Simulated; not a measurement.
# Na6P2S8, PBE: a self-consistent calculation at fixed positions

Program: an electronic-structure code (development build), plane waves with its own PAW datasets. The cell matches entry 7229732 of the Crystallography Open Database, at 0.988 times its volume per atom.

## Input

Lengths are in Å, energies in eV and positions fractional. Keys for the starting density, mixing and convergence are left out.

```yaml
crystal:
  lattice:
    - [6.930558, 0.0, 0.0]
    - [0.0, 6.930558, 0.0]
    - [0.0, 0.0, 7.054555]
  atoms:
    - { symbol: Na, position: [0.0, 0.5, 0.4281] }
    - { symbol: Na, position: [0.5, 0.0, 0.5719] }
    - { symbol: Na, position: [0.5, 0.0, 0.0719] }
    - { symbol: Na, position: [0.0, 0.5, 0.9281] }
    - { symbol: Na, position: [0.0, 0.0, 0.0] }
    - { symbol: Na, position: [0.5, 0.5, 0.5] }
    - { symbol: P, position: [0.0, 0.0, 0.5] }
    - { symbol: P, position: [0.5, 0.5, 0.0] }
    - { symbol: S, position: [0.31409, 0.34547, 0.16605] }
    - { symbol: S, position: [0.34547, 0.68591, 0.83395] }
    - { symbol: S, position: [0.68591, 0.65453, 0.16605] }
    - { symbol: S, position: [0.65453, 0.31409, 0.83395] }
    - { symbol: S, position: [0.81409, 0.15453, 0.33395] }
    - { symbol: S, position: [0.84547, 0.81409, 0.66605] }
    - { symbol: S, position: [0.18591, 0.84547, 0.33395] }
    - { symbol: S, position: [0.15453, 0.18591, 0.66605] }
kpoints:
  mp_grid: { grid: [3, 3, 3], shift: [0.5, 0.5, 0.0] }
magnetization:
  spin_polarized: false
scf:
  occupations: { method: fermi_dirac }
  lower_state_search: "off"
hamiltonian:
  pseudopotentials: { kind: paw }
  xc: pbe
basis:
  ecutwfc: 420
```

## Result

- Free energy: -17660.5143 eV per cell, -1103.7821 eV per atom (its zero depends on the PAW datasets)
- Energy extrapolated to zero smearing: -17660.5143 eV per cell
- Valence electrons: 112
- k-points at the start of the run: 6
- Spin: not polarised

Electrons near each atom are the smooth valence density's integral over a sphere (radii in Å: Na 1.40, P 1.39, S 1.32). The spheres may overlap, only waves up to 11 Å⁻¹ are summed, and the values aren't ionic charges.

| Atom | Electrons |
|---|---|
| Na 1 | 8.26 |
| Na 2 | 8.26 |
| Na 3 | 8.26 |
| Na 4 | 8.26 |
| Na 5 | 8.23 |
| Na 6 | 8.23 |
| P 7 | 5.62 |
| P 8 | 5.62 |
| S 9 | 5.48 |
| S 10 | 5.48 |
| S 11 | 5.48 |
| S 12 | 5.48 |
| S 13 | 5.48 |
| S 14 | 5.48 |
| S 15 | 5.48 |
| S 16 | 5.48 |

Long-wave Fourier components of the smooth valence density, as its integral over the cell times exp(-iG·r), in electrons:

| h k l | d, Å | Re | Im |
|---|---|---|---|
| 0 1 1 | 4.944 | 0.28 | 0.00 |
| 0 1 -1 | 4.944 | 0.28 | 0.00 |
| 1 0 1 | 4.944 | 0.28 | 0.00 |
| 1 0 -1 | 4.944 | 0.28 | 0.00 |
| 1 1 0 | 4.901 | -1.09 | 0.00 |
| 1 -1 0 | 4.901 | -1.09 | 0.00 |
| 0 0 2 | 3.527 | 22.7 | 0.00 |
| 0 2 0 | 3.465 | 32.5 | 0.00 |
| 2 0 0 | 3.465 | 32.5 | 0.00 |
| 0 1 2 | 3.144 | 0.00 | -19.6 |
| 0 1 -2 | 3.144 | 0.00 | 19.6 |
| 1 0 2 | 3.144 | 0.00 | 19.6 |
| 1 0 -2 | 3.144 | 0.00 | -19.6 |
| 0 2 1 | 3.110 | 0.00 | -3.28 |

This state isn't known to be the ground state.
